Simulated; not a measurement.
# Zr3Cd2, HSE06: a self-consistent calculation at fixed positions

Program: an electronic-structure code (development build), plane waves with its own PAW datasets. The cell matches entry 2106134 of the Crystallography Open Database, at 1.019 times its volume per atom.

## Input

Lengths are in Å, energies in eV and positions fractional. Keys for the starting density, mixing and convergence are left out.

```yaml
crystal:
  lattice:
    - [7.91035, 0.0, 0.0]
    - [0.0, 6.561766, 0.0]
    - [0.0, 0.0, 5.333951]
  atoms:
    - { symbol: Zr, position: [0.5, 0.0, 0.0] }
    - { symbol: Cd, position: [0.5, 0.5, 0.5] }
    - { symbol: Zr, position: [0.0, 0.0, 0.5] }
    - { symbol: Cd, position: [0.5, 0.0, 0.5] }
    - { symbol: Zr, position: [0.0, 0.0, 0.0] }
kpoints:
  mp_grid: { grid: [2, 2, 2], shift: [0, 0, 0] }
magnetization:
  spin_polarized: false
scf:
  occupations: { method: gaussian, width: 0.0604 }
hamiltonian:
  pseudopotentials: { kind: paw }
  xc: hse06
basis:
  ecutwfc: 420
```

## Result

The hybrid ran on the mesh above. Its free energy and density were then corrected to a 3×3×4 mesh, by adding the change that a PBE run showed between the two meshes.

- Free energy: -29063.2249 eV per cell, -5812.6450 eV per atom (its zero depends on the PAW datasets)
- Valence electrons: 76
- k-points at the start of the run: 8
- Spin: not polarised

Electrons near each atom are the smooth valence density's integral over a sphere (radii in Å: Zr 1.40, Cd 1.40). The spheres may overlap, only waves up to 11 Å⁻¹ are summed, and the values aren't ionic charges.

| Atom | Electrons |
|---|---|
| Zr 1 | 9.70 |
| Cd 2 | 18.53 |
| Zr 3 | 10.00 |
| Cd 4 | 18.85 |
| Zr 5 | 9.98 |

Long-wave Fourier components of the smooth valence density, as its integral over the cell times exp(-iG·r), in electrons:

| h k l | d, Å | Re | Im |
|---|---|---|---|
| 1 0 0 | 7.910 | -26.8 | 0.00 |
| 0 1 0 | 6.562 | 30.3 | 0.00 |
| 0 0 1 | 5.334 | -25.7 | 0.00 |
| 1 1 0 | 5.050 | 9.11 | 0.00 |
| 1 -1 0 | 5.050 | 9.11 | 0.00 |
| 1 0 1 | 4.423 | 24.9 | 0.00 |
| 1 0 -1 | 4.423 | 24.9 | 0.00 |
| 0 1 1 | 4.139 | 7.73 | 0.00 |
| 0 1 -1 | 4.139 | 7.73 | 0.00 |
| 2 0 0 | 3.955 | 53.5 | 0.00 |
| 1 1 1 | 3.667 | -7.01 | 0.00 |
| 1 1 -1 | 3.667 | -7.01 | 0.00 |
| 1 -1 1 | 3.667 | -7.01 | 0.00 |
| 1 -1 -1 | 3.667 | -7.01 | 0.00 |

This state isn't known to be the ground state.
